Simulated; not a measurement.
# Rb2NaCrF6, PBE +U: a self-consistent calculation at fixed positions

Program: an electronic-structure code (development build), plane waves with its own PAW datasets. The cell is strained, with displaced atoms. It was generated, and needn't be a real material.

## Input

Lengths are in Å, energies in eV and positions fractional. Keys for the starting density, mixing and convergence are left out.

```yaml
crystal:
  lattice:
    - [-0.056549, 4.138228, 4.144872]
    - [4.038328, 0.020155, 4.068169]
    - [4.121905, 4.145101, -0.063422]
  atoms:
    - { symbol: Rb, position: [0.248899, 0.247275, 0.246463] }
    - { symbol: Rb, position: [0.738729, 0.756381, 0.75047] }
    - { symbol: Na, position: [0.504772, 0.502078, 0.493868] }
    - { symbol: Cr, position: [0.005871, 0.004477, 0.996201] }
    - { symbol: F, position: [0.781016, 0.224315, 0.22821] }
    - { symbol: F, position: [0.227204, 0.768226, 0.233512] }
    - { symbol: F, position: [0.242065, 0.769357, 0.773256] }
    - { symbol: F, position: [0.759957, 0.227955, 0.766616] }
    - { symbol: F, position: [0.220081, 0.23978, 0.76055] }
    - { symbol: F, position: [0.774274, 0.755798, 0.246237] }
kpoints:
  mp_grid: { grid: [4, 4, 4], shift: [0.0, 0.0, 0.0] }
magnetization:
  spin_polarized: true
scf:
  occupations: { method: fermi_dirac }
hamiltonian:
  pseudopotentials: { kind: paw }
  xc: pbe
  hubbard:
    projectors: all-electron-ortho-atomic
    sites: [{ species: Cr, l: d, u_eff: 3.53 }]
basis:
  ecutwfc: 420
```

## Result

- Free energy: -16258.4428 eV per cell, -1625.8443 eV per atom (its zero depends on the PAW datasets)
- Energy extrapolated to zero smearing: -16258.4428 eV per cell
- Valence electrons: 83
- k-points at the start of the run: 36
- Spin: collinear
- Total spin moment of the cell: about 3.0 μB

Electrons near each atom are the smooth valence density's integral over a sphere (radii in Å: Rb 1.40, Na 1.40, Cr 1.40, F 0.96). The spheres may overlap, only waves up to 11 Å⁻¹ are summed, and the values aren't ionic charges. The spin moments are the program's own, from other spheres that don't overlap.

| Atom | Electrons | Spin moment, μB |
|---|---|---|
| Rb 1 | 7.49 | 0.00 |
| Rb 2 | 7.50 | 0.00 |
| Na 3 | 8.58 | 0.00 |
| Cr 4 | 14.41 | 2.34 |
| F 5 | 6.76 | 0.01 |
| F 6 | 6.75 | 0.01 |
| F 7 | 6.76 | 0.01 |
| F 8 | 6.74 | 0.00 |
| F 9 | 6.76 | 0.01 |
| F 10 | 6.73 | 0.00 |

Eigenvalues of the Hubbard occupation matrices (spin up; spin down):

- Cr 4 3d: 0.25 0.26 0.98 0.98 0.98; 0.09 0.09 0.09 0.19 0.21

Long-wave Fourier components of the smooth valence density, as the integral over the cell of the density times exp(-iG·r), in electrons:

| h k l | d, Å | Re | Im |
|---|---|---|---|
| 0 0 1 | 4.823 | 7.62 | -0.05 |
| 1 0 0 | 4.812 | 8.39 | -0.19 |
| 1 1 1 | 4.725 | 8.88 | -0.43 |
| 0 1 0 | 4.694 | 8.08 | -0.14 |
| 1 1 0 | 4.136 | 19.4 | -1.73 |
| 1 0 1 | 4.131 | 19.3 | -2.14 |
| 0 1 1 | 4.106 | 19.7 | 0.03 |
| 1 0 -1 | 2.965 | 13.6 | -0.03 |
| 2 1 1 | 2.928 | 13.6 | -3.03 |
| 1 1 2 | 2.922 | 13.4 | 0.41 |
| 0 1 -1 | 2.918 | 13.1 | -1.23 |
| 1 -1 0 | 2.903 | 13.3 | 0.92 |
| 1 2 1 | 2.866 | 13.3 | 0.28 |
| 2 1 0 | 2.517 | 0.22 | -0.62 |

This state isn't known to be the ground state.
